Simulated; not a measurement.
# Pd3Tl3Dy3, PBE: a self-consistent calculation at fixed positions

Program: an electronic-structure code (development build), plane waves with its own PAW datasets. The cell matches entry 1524359 of the Crystallography Open Database, at 1.022 times its volume per atom.

## Input

Lengths are in Å, energies in eV and positions fractional. Keys for the starting density, mixing and convergence are left out.

```yaml
crystal:
  lattice:
    - [7.777317, 0.0, 0.0]
    - [-3.888659, 6.735358, 0.0]
    - [0.0, 0.0, 3.757694]
  atoms:
    - { symbol: Pd, position: [0.0, 0.0, 0.5] }
    - { symbol: Pd, position: [0.3333, 0.6667, 0.0] }
    - { symbol: Pd, position: [0.6667, 0.3333, 0.0] }
    - { symbol: Tl, position: [0.245, 0.0, 0.0] }
    - { symbol: Tl, position: [0.755, 0.755, 0.0] }
    - { symbol: Tl, position: [0.0, 0.245, 0.0] }
    - { symbol: Dy, position: [0.585, 0.0, 0.5] }
    - { symbol: Dy, position: [0.415, 0.415, 0.5] }
    - { symbol: Dy, position: [0.0, 0.585, 0.5] }
kpoints:
  mp_grid: { grid: [3, 3, 5], shift: [0.0, 0.0, 0.0] }
magnetization:
  spin_polarized: false
scf:
  occupations: { method: fermi_dirac }
  lower_state_search: "off"
hamiltonian:
  pseudopotentials: { kind: paw }
  xc: pbe
basis:
  ecutwfc: 420
```

## Result

- Free energy: -87061.6550 eV per cell, -9673.5172 eV per atom (its zero depends on the PAW datasets)
- Energy extrapolated to zero smearing: -87060.4743 eV per cell
- Valence electrons: 153
- k-points at the start of the run: 12
- Spin: not polarised

Electrons near each atom are the smooth valence density's integral over a sphere (radii in Å: Pd 1.40, Tl 1.40, Dy 1.40). The spheres may overlap, only waves up to 11 Å⁻¹ are summed, and the values aren't ionic charges.

| Atom | Electrons |
|---|---|
| Pd 1 | 17.56 |
| Pd 2 | 17.32 |
| Pd 3 | 17.32 |
| Tl 4 | 11.47 |
| Tl 5 | 11.47 |
| Tl 6 | 11.47 |
| Dy 7 | 17.91 |
| Dy 8 | 17.90 |
| Dy 9 | 17.91 |

Long-wave Fourier components of the smooth valence density, as its integral over the cell times exp(-iG·r), in electrons:

| h k l | d, Å | Re | Im |
|---|---|---|---|
| 0 1 0 | 6.735 | -0.92 | 0.00 |
| 1 0 0 | 6.735 | -0.92 | 0.00 |
| 1 -1 0 | 6.735 | -0.94 | 0.00 |
| 1 1 0 | 3.889 | 14.9 | 11.1 |
| 1 -2 0 | 3.889 | 14.9 | 11.1 |
| 2 -1 0 | 3.889 | 14.9 | -11.1 |
| 0 0 1 | 3.758 | -4.51 | 0.00 |
| 0 2 0 | 3.368 | 19.1 | 0.00 |
| 2 0 0 | 3.368 | 19.1 | 0.00 |
| 2 -2 0 | 3.368 | 19.1 | 0.00 |
| 0 1 1 | 3.281 | -7.27 | 0.00 |
| 0 1 -1 | 3.281 | -7.27 | 0.00 |
| 1 0 1 | 3.281 | -7.27 | 0.00 |
| 1 0 -1 | 3.281 | -7.27 | 0.00 |

This state isn't known to be the ground state.
